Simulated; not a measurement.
# O6Ba2LaRu, BLYP +U: a self-consistent calculation at fixed positions

Program: an electronic-structure code (development build), plane waves with its own PAW datasets. The cell is a known structure type with other elements put in, at an estimated volume. It was generated, and needn't be a real material.

## Input

Lengths are in Å, energies in eV and positions fractional. Keys for the starting density, mixing and convergence are left out.

```yaml
crystal:
  lattice:
    - [0.0, 4.162925, 4.162925]
    - [4.162925, 0.0, 4.162925]
    - [4.162925, 4.162925, 0.0]
  atoms:
    - { symbol: O, position: [0.7343, 0.2657, 0.2657] }
    - { symbol: O, position: [0.2657, 0.7343, 0.2657] }
    - { symbol: O, position: [0.2657, 0.7343, 0.7343] }
    - { symbol: O, position: [0.7343, 0.2657, 0.7343] }
    - { symbol: O, position: [0.2657, 0.2657, 0.7343] }
    - { symbol: O, position: [0.7343, 0.7343, 0.2657] }
    - { symbol: Ba, position: [0.25, 0.25, 0.25] }
    - { symbol: Ba, position: [0.75, 0.75, 0.75] }
    - { symbol: La, position: [0.0, 0.0, 0.0] }
    - { symbol: Ru, position: [0.5, 0.5, 0.5] }
kpoints:
  mp_grid: { grid: [4, 4, 4], shift: [0.0, 0.0, 0.0] }
magnetization:
  spin_polarized: true
  magnetic_field: 330.46
scf:
  occupations: { method: methfessel_paxton, width: 0.0125 }
hamiltonian:
  pseudopotentials: { kind: paw }
  xc: blyp
  hubbard:
    projectors: all-electron-ortho-atomic
    sites: [{ species: Ru, l: d, u_eff: 3.61 }]
basis:
  ecutwfc: 420
```

## Result

- Free energy: -27519.5509 eV per cell, -2751.9551 eV per atom (its zero depends on the PAW datasets)
- Energy extrapolated to zero smearing: -27519.5509 eV per cell
- Valence electrons: 83
- k-points at the start of the run: 8
- Spin: collinear
- Total spin moment of the cell: about 3.0 μB

Electrons near each atom are the smooth valence density's integral over a sphere (radii in Å: O 0.95, Ba 1.40, La 1.40, Ru 1.40). The spheres may overlap, only waves up to 11 Å⁻¹ are summed, and the values aren't ionic charges. The spin moments are the program's own, from other spheres that don't overlap.

| Atom | Electrons | Spin moment, μB |
|---|---|---|
| O 1 | 5.75 | 0.10 |
| O 2 | 5.75 | 0.10 |
| O 3 | 5.75 | 0.10 |
| O 4 | 5.75 | 0.10 |
| O 5 | 5.75 | 0.10 |
| O 6 | 5.75 | 0.10 |
| Ba 7 | 7.39 | 0.01 |
| Ba 8 | 7.39 | 0.01 |
| La 9 | 8.79 | 0.01 |
| Ru 10 | 15.87 | 1.62 |

Eigenvalues of the Hubbard occupation matrices (spin up; spin down):

- Ru 10 4d: 0.54 0.54 0.99 0.99 0.99; 0.34 0.34 0.34 0.48 0.48

Long-wave Fourier components of the smooth valence density, as the integral over the cell of the density times exp(-iG·r), in electrons:

| h k l | d, Å | Re | Im |
|---|---|---|---|
| 0 0 1 | 4.807 | -8.64 | 0.00 |
| 0 1 0 | 4.807 | -8.64 | 0.00 |
| 1 0 0 | 4.807 | -8.64 | 0.00 |
| 1 1 1 | 4.807 | -8.64 | 0.00 |
| 0 1 1 | 4.163 | 18.0 | 0.00 |
| 1 0 1 | 4.163 | 18.0 | 0.00 |
| 1 1 0 | 4.163 | 18.0 | 0.00 |
| 0 1 -1 | 2.944 | 11.2 | 0.00 |
| 1 0 -1 | 2.944 | 11.2 | 0.00 |
| 1 1 2 | 2.944 | 11.2 | 0.00 |
| 1 2 1 | 2.944 | 11.2 | 0.00 |
| 1 -1 0 | 2.944 | 11.2 | 0.00 |
| 2 1 1 | 2.944 | 11.2 | 0.00 |
| 0 1 2 | 2.510 | -4.18 | 0.00 |

This state isn't known to be the ground state.
